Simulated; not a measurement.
# Rb2CrCl4, PBE: a self-consistent calculation at fixed positions

Program: an electronic-structure code (development build), plane waves with its own PAW datasets. The cell is strained, with displaced atoms. It was generated, and needn't be a real material.

## Input

Lengths are in Å, energies in eV and positions fractional. Keys for the starting density, mixing and convergence are left out.

```yaml
crystal:
  lattice:
    - [-0.063506, 5.24116, 0.047371]
    - [5.14977, -0.063506, 0.010862]
    - [2.526477, 2.516191, -7.927312]
  atoms:
    - { symbol: Rb, position: [0.377764, 0.339622, 0.280065] }
    - { symbol: Rb, position: [0.64139, 0.631983, 0.714419] }
    - { symbol: Cr, position: [0.006746, 0.002139, 0.966374] }
    - { symbol: Cl, position: [0.674037, 0.15745, 0.677036] }
    - { symbol: Cl, position: [0.190623, 0.681628, 0.664152] }
    - { symbol: Cl, position: [0.332458, 0.838907, 0.310497] }
    - { symbol: Cl, position: [0.850715, 0.355961, 0.307753] }
kpoints:
  mp_grid: { grid: [4, 4, 3], shift: [0.5, 0.0, 0.5] }
magnetization:
  spin_polarized: false
scf:
  occupations: { method: fermi_dirac }
  lower_state_search: "off"
hamiltonian:
  pseudopotentials: { kind: paw }
  xc: pbe
basis:
  ecutwfc: 420
```

## Result

- Free energy: -14227.2584 eV per cell, -2032.4655 eV per atom (its zero depends on the PAW datasets)
- Energy extrapolated to zero smearing: -14226.9438 eV per cell
- Valence electrons: 60
- k-points at the start of the run: 24
- Spin: not polarised

Electrons near each atom are the smooth valence density's integral over a sphere (radii in Å: Rb 1.40, Cr 1.40, Cl 1.28). The spheres may overlap, only waves up to 11 Å⁻¹ are summed, and the values aren't ionic charges.

| Atom | Electrons |
|---|---|
| Rb 1 | 7.72 |
| Rb 2 | 7.73 |
| Cr 3 | 12.39 |
| Cl 4 | 6.22 |
| Cl 5 | 6.22 |
| Cl 6 | 6.22 |
| Cl 7 | 6.22 |

Long-wave Fourier components of the smooth valence density, as its integral over the cell times exp(-iG·r), in electrons:

| h k l | d, Å | Re | Im |
|---|---|---|---|
| 0 0 1 | 7.955 | -1.59 | 1.92 |
| 1 0 0 | 5.004 | 2.81 | -0.51 |
| 1 0 1 | 4.950 | 3.48 | 1.85 |
| 0 1 0 | 4.905 | 3.94 | -0.08 |
| 0 1 1 | 4.892 | 2.96 | 1.88 |
| 0 0 2 | 3.978 | -13.3 | 2.50 |
| 1 0 -1 | 3.762 | 19.5 | -1.92 |
| 1 -1 0 | 3.718 | 2.61 | -1.47 |
| 0 1 -1 | 3.703 | 19.5 | -3.23 |
| 1 0 2 | 3.694 | 19.1 | 3.69 |
| 0 1 2 | 3.686 | 18.7 | 5.00 |
| 1 1 1 | 3.628 | 2.85 | 3.23 |
| 1 -1 -1 | 3.381 | 16.2 | -2.85 |
| 1 -1 1 | 3.356 | 12.8 | 2.43 |

This state isn't known to be the ground state.
